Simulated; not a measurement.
# Sr2F3Co, r2SCAN: a self-consistent calculation at fixed positions

Program: an electronic-structure code (development build), plane waves with its own PAW datasets. The cell is a known structure type with other elements put in, at an estimated volume. It was generated, and needn't be a real material.

## Input

Lengths are in Å, energies in eV and positions fractional. Keys for the starting density, mixing and convergence are left out.

```yaml
crystal:
  lattice:
    - [2.539962, 2.602302, 0.0]
    - [2.539962, -2.602302, 0.0]
    - [1.607451, 0.0, -11.365666]
  atoms:
    - { symbol: Sr, position: [0.433, 0.433, 0.728] }
    - { symbol: Sr, position: [0.567, 0.567, 0.272] }
    - { symbol: F, position: [0.0, 0.0, 0.657] }
    - { symbol: F, position: [0.0, 0.0, 0.343] }
    - { symbol: Co, position: [0.0, 0.0, 0.5] }
    - { symbol: F, position: [0.5, 0.5, 0.5] }
kpoints:
  mp_grid: { grid: [5, 5, 2], shift: [0.5, 0.5, 0.5] }
magnetization:
  spin_polarized: false
scf:
  occupations: { method: gaussian, width: 0.1188 }
  lower_state_search: "off"
hamiltonian:
  pseudopotentials: { kind: paw }
  xc: r2scan
basis:
  ecutwfc: 500
```

## Result

- Free energy: -14672.5241 eV per cell, -2445.4207 eV per atom (its zero depends on the PAW datasets)
- Energy extrapolated to zero smearing: -14672.4981 eV per cell
- Valence electrons: 58
- k-points at the start of the run: 15
- Spin: not polarised

Electrons near each atom are the smooth valence density's integral over a sphere (radii in Å: Sr 1.40, F 0.96, Co 1.39). The spheres may overlap, only waves up to 11 Å⁻¹ are summed, and the values aren't ionic charges.

| Atom | Electrons |
|---|---|
| Sr 1 | 7.97 |
| Sr 2 | 7.97 |
| F 3 | 6.79 |
| F 4 | 6.79 |
| Co 5 | 16.99 |
| F 6 | 6.67 |

Long-wave Fourier components of the smooth valence density, as its integral over the cell times exp(-iG·r), in electrons:

| h k l | d, Å | Re | Im |
|---|---|---|---|
| 0 0 1 | 11.366 | -33.6 | 0.00 |
| 0 0 2 | 5.683 | 2.74 | 0.00 |
| 0 0 3 | 3.789 | -3.50 | 0.00 |
| 0 1 0 | 3.617 | 9.48 | 0.00 |
| 1 0 0 | 3.617 | 9.48 | 0.00 |
| 0 1 1 | 3.551 | -8.28 | 0.00 |
| 1 0 1 | 3.551 | -8.28 | 0.00 |
| 0 1 -1 | 3.350 | -16.6 | 0.00 |
| 1 0 -1 | 3.350 | -16.6 | 0.00 |
| 0 1 2 | 3.201 | 10.4 | 0.00 |
| 1 0 2 | 3.201 | 10.4 | 0.00 |
| 0 1 -2 | 2.921 | 11.7 | 0.00 |
| 1 0 -2 | 2.921 | 11.7 | 0.00 |
| 0 0 4 | 2.841 | 17.8 | 0.00 |

This state isn't known to be the ground state.
